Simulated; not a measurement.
# Cd4Se4, PBE: a self-consistent calculation at fixed positions

Program: an electronic-structure code (development build), plane waves with its own PAW datasets. The cell is strained, with displaced atoms. It was generated, and needn't be a real material.

## Input

Lengths are in Å, energies in eV and positions fractional. Keys for the starting density, mixing and convergence are left out.

```yaml
crystal:
  lattice:
    - [6.444858, 3.741159, 0.042381]
    - [-2.134554, 3.717374, -0.00407]
    - [2.193024, 3.743468, 7.035125]
  atoms:
    - { symbol: Cd, position: [0.184264, 0.492746, 0.964788] }
    - { symbol: Cd, position: [0.67647, 0.984591, 0.050982] }
    - { symbol: Cd, position: [0.111051, 0.73838, 0.488199] }
    - { symbol: Cd, position: [0.670138, 0.258371, 0.454209] }
    - { symbol: Se, position: [0.483806, 0.764791, 0.362133] }
    - { symbol: Se, position: [0.041063, 0.322583, 0.309412] }
    - { symbol: Se, position: [0.39958, 0.959943, 0.89409] }
    - { symbol: Se, position: [0.917767, 0.566173, 0.84251] }
kpoints:
  mp_grid: { grid: [3, 5, 3], shift: [0.5, 0.5, 0.5] }
magnetization:
  spin_polarized: false
scf:
  occupations: { method: fermi_dirac }
  lower_state_search: "off"
hamiltonian:
  pseudopotentials: { kind: paw }
  xc: pbe
basis:
  ecutwfc: 420
```

## Result

- Free energy: -54896.6324 eV per cell, -6862.0790 eV per atom (its zero depends on the PAW datasets)
- Energy extrapolated to zero smearing: -54896.6322 eV per cell
- Valence electrons: 144
- k-points at the start of the run: 23
- Spin: not polarised

Electrons near each atom are the smooth valence density's integral over a sphere (radii in Å: Cd 1.40, Se 1.40). The spheres may overlap, only waves up to 11 Å⁻¹ are summed, and the values aren't ionic charges.

| Atom | Electrons |
|---|---|
| Cd 1 | 18.96 |
| Cd 2 | 18.87 |
| Cd 3 | 18.81 |
| Cd 4 | 18.69 |
| Se 5 | 15.33 |
| Se 6 | 15.18 |
| Se 7 | 15.08 |
| Se 8 | 15.09 |

Long-wave Fourier components of the smooth valence density, as its integral over the cell times exp(-iG·r), in electrons:

| h k l | d, Å | Re | Im |
|---|---|---|---|
| 0 0 1 | 7.016 | 4.29 | -11.7 |
| 1 0 1 | 6.612 | 2.94 | 1.83 |
| 1 0 0 | 6.550 | 4.80 | -2.82 |
| 0 1 0 | 4.102 | -5.76 | 10.5 |
| 0 1 1 | 4.097 | -3.87 | -4.38 |
| 1 0 2 | 3.982 | 5.37 | -1.27 |
| 1 0 -1 | 3.941 | -9.58 | -10.2 |
| 2 0 1 | 3.726 | -44.9 | 11.5 |
| 1 1 1 | 3.723 | -53.4 | -1.10 |
| 1 -1 0 | 3.708 | -57.8 | 19.2 |
| 0 0 2 | 3.508 | 39.4 | 50.3 |
| 2 0 2 | 3.306 | -42.3 | -16.0 |
| 1 1 2 | 3.294 | 39.3 | 31.7 |
| 1 -1 1 | 3.288 | 29.7 | 19.1 |

This state isn't known to be the ground state.
